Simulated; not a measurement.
# P2Fe2Se6, r2SCAN: a self-consistent calculation at fixed positions

Program: an electronic-structure code (development build), plane waves with its own PAW datasets. The cell is a slab in vacuum. It was generated, and needn't be a real material.

## Input

Lengths are in Å, energies in eV and positions fractional. Keys for the starting density, mixing and convergence are left out.

```yaml
crystal:
  lattice:
    - [6.268291, 0.0, 0.0]
    - [-3.197021, -6.801313, 0.0]
    - [0.0, 0.0, 21.3783013]
  atoms:
    - { symbol: P, position: [0.626009, 0.611201, 0.41725515] }
    - { symbol: Fe, position: [0.012452, 0.362087, 0.5055675], spin: 4.0 }
    - { symbol: Fe, position: [0.478882, 0.284955, 0.5859849], spin: -4.0 }
    - { symbol: Se, position: [0.028256, 0.694187, 0.42802256] }
    - { symbol: Se, position: [0.461651, 0.592143, 0.52988242] }
    - { symbol: Se, position: [0.929068, 0.545632, 0.60240059] }
    - { symbol: P, position: [0.500886, 0.313761, 0.404277] }
    - { symbol: Se, position: [0.089119, 0.194445, 0.39759941] }
    - { symbol: Se, position: [0.022867, 0.07099, 0.57624337] }
    - { symbol: Se, position: [0.570812, 0.122511, 0.47740556] }
kpoints:
  mp_grid: { grid: [3, 3, 1], shift: [0.5, 0.0, 0.0] }
magnetization:
  spin_polarized: true
scf:
  occupations: { method: fermi_dirac }
hamiltonian:
  pseudopotentials: { kind: paw }
  xc: r2scan
efield:
  axis: 3
  dipole_correction: true
basis:
  ecutwfc: 500
```

## Result

- Free energy: -43356.1891 eV per cell, -4335.6189 eV per atom (its zero depends on the PAW datasets)
- Energy extrapolated to zero smearing: -43356.0715 eV per cell
- Valence electrons: 138
- k-points at the start of the run: 5
- Spin: collinear
- Total spin moment of the cell: about 1.1 μB

Electrons near each atom are the smooth valence density's integral over a sphere (radii in Å: P 1.39, Fe 1.40, Se 1.40). The spheres may overlap, only waves up to 11 Å⁻¹ are summed, and the values aren't ionic charges. The spin moments are the program's own, from other spheres that don't overlap.

| Atom | Electrons | Spin moment, μB |
|---|---|---|
| P 1 | 4.54 | 0.00 |
| Fe 2 | 14.90 | 3.63 |
| Fe 3 | 14.84 | -3.49 |
| Se 4 | 14.82 | 0.00 |
| Se 5 | 14.84 | 0.02 |
| Se 6 | 14.74 | 0.33 |
| P 7 | 4.73 | 0.00 |
| Se 8 | 14.83 | -0.03 |
| Se 9 | 14.77 | 0.37 |
| Se 10 | 14.96 | 0.01 |

Long-wave Fourier components of the smooth valence density, as its integral over the cell times exp(-iG·r), in electrons:

| h k l | d, Å | Re | Im |
|---|---|---|---|
| 0 0 1 | 21.378 | -123 | 4.59 |
| 0 0 2 | 10.689 | 82.8 | -8.32 |
| 0 0 3 | 7.126 | -33.7 | 10.3 |
| 0 1 0 | 6.801 | -20.0 | -30.9 |
| 0 1 1 | 6.481 | 19.8 | 20.7 |
| 0 1 -1 | 6.481 | 15.5 | 33.6 |
| 0 1 2 | 5.738 | -17.0 | -7.32 |
| 0 1 -2 | 5.738 | -6.87 | -27.7 |
| 1 -1 0 | 5.713 | 4.94 | -8.49 |
| 1 0 0 | 5.673 | 20.3 | -3.62 |
| 1 -1 1 | 5.519 | 2.84 | 4.87 |
| 1 -1 -1 | 5.519 | -7.84 | 5.41 |
| 1 0 1 | 5.483 | -20.1 | -0.28 |
| 1 0 -1 | 5.483 | -11.0 | 6.18 |

This state isn't known to be the ground state.
